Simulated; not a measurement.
# Pr2Ni2O2As2, r2SCAN: a self-consistent calculation at fixed positions

Program: an electronic-structure code (development build), plane waves with its own PAW datasets. The cell is a known structure type with other elements put in, at an estimated volume. It was generated, and needn't be a real material.

## Input

Lengths are in Å, energies in eV and positions fractional. Keys for the starting density, mixing and convergence are left out.

```yaml
crystal:
  lattice:
    - [4.006516, 0.0, 0.0]
    - [0.0, 4.006516, 0.0]
    - [0.0, 0.0, 8.641407]
  atoms:
    - { symbol: Pr, position: [0.25, 0.25, 0.1399] }
    - { symbol: Pr, position: [0.75, 0.75, 0.8601] }
    - { symbol: Ni, position: [0.75, 0.25, 0.5] }
    - { symbol: Ni, position: [0.25, 0.75, 0.5] }
    - { symbol: O, position: [0.75, 0.25, 0.0] }
    - { symbol: O, position: [0.25, 0.75, 0.0] }
    - { symbol: As, position: [0.25, 0.25, 0.6565] }
    - { symbol: As, position: [0.75, 0.75, 0.3435] }
kpoints:
  mp_grid: { grid: [5, 5, 2], shift: [0.0, 0.0, 0.5] }
magnetization:
  spin_polarized: false
scf:
  occupations: { method: methfessel_paxton, width: 0.2146 }
hamiltonian:
  pseudopotentials: { kind: paw }
  xc: r2scan
basis:
  ecutwfc: 500
```

## Result

- Free energy: -36462.2283 eV per cell, -4557.7785 eV per atom (its zero depends on the PAW datasets)
- Energy extrapolated to zero smearing: -36462.2127 eV per cell
- Valence electrons: 104
- k-points at the start of the run: 25 (the crystal's symmetry wasn't imposed)
- Spin: not polarised

Electrons near each atom are the smooth valence density's integral over a sphere (radii in Å: Pr 1.40, Ni 1.38, O 0.95, As 1.40). The spheres may overlap, only waves up to 11 Å⁻¹ are summed, and the values aren't ionic charges.

| Atom | Electrons |
|---|---|
| Pr 1 | 10.44 |
| Pr 2 | 10.44 |
| Ni 3 | 17.65 |
| Ni 4 | 17.65 |
| O 5 | 5.74 |
| O 6 | 5.74 |
| As 7 | 14.22 |
| As 8 | 14.22 |

Long-wave Fourier components of the smooth valence density, as its integral over the cell times exp(-iG·r), in electrons:

| h k l | d, Å | Re | Im |
|---|---|---|---|
| 0 0 1 | 8.641 | -24.1 | 0.00 |
| 0 0 2 | 4.321 | 29.3 | 0.00 |
| 0 1 1 | 3.635 | 7.94 | 0.00 |
| 0 1 -1 | 3.635 | -7.93 | 0.00 |
| 1 0 1 | 3.635 | 7.94 | 0.00 |
| 1 0 -1 | 3.635 | -7.93 | 0.00 |
| 0 1 2 | 2.938 | -28.9 | 0.00 |
| 0 1 -2 | 2.938 | 28.9 | 0.00 |
| 1 0 2 | 2.938 | -28.9 | 0.00 |
| 1 0 -2 | 2.938 | 28.9 | 0.00 |
| 0 0 3 | 2.881 | -7.81 | 0.00 |
| 1 1 0 | 2.833 | 5.67 | 0.00 |
| 1 -1 0 | 2.833 | -5.67 | 0.00 |
| 1 1 1 | 2.692 | -13.1 | 0.00 |

This state isn't known to be the ground state.
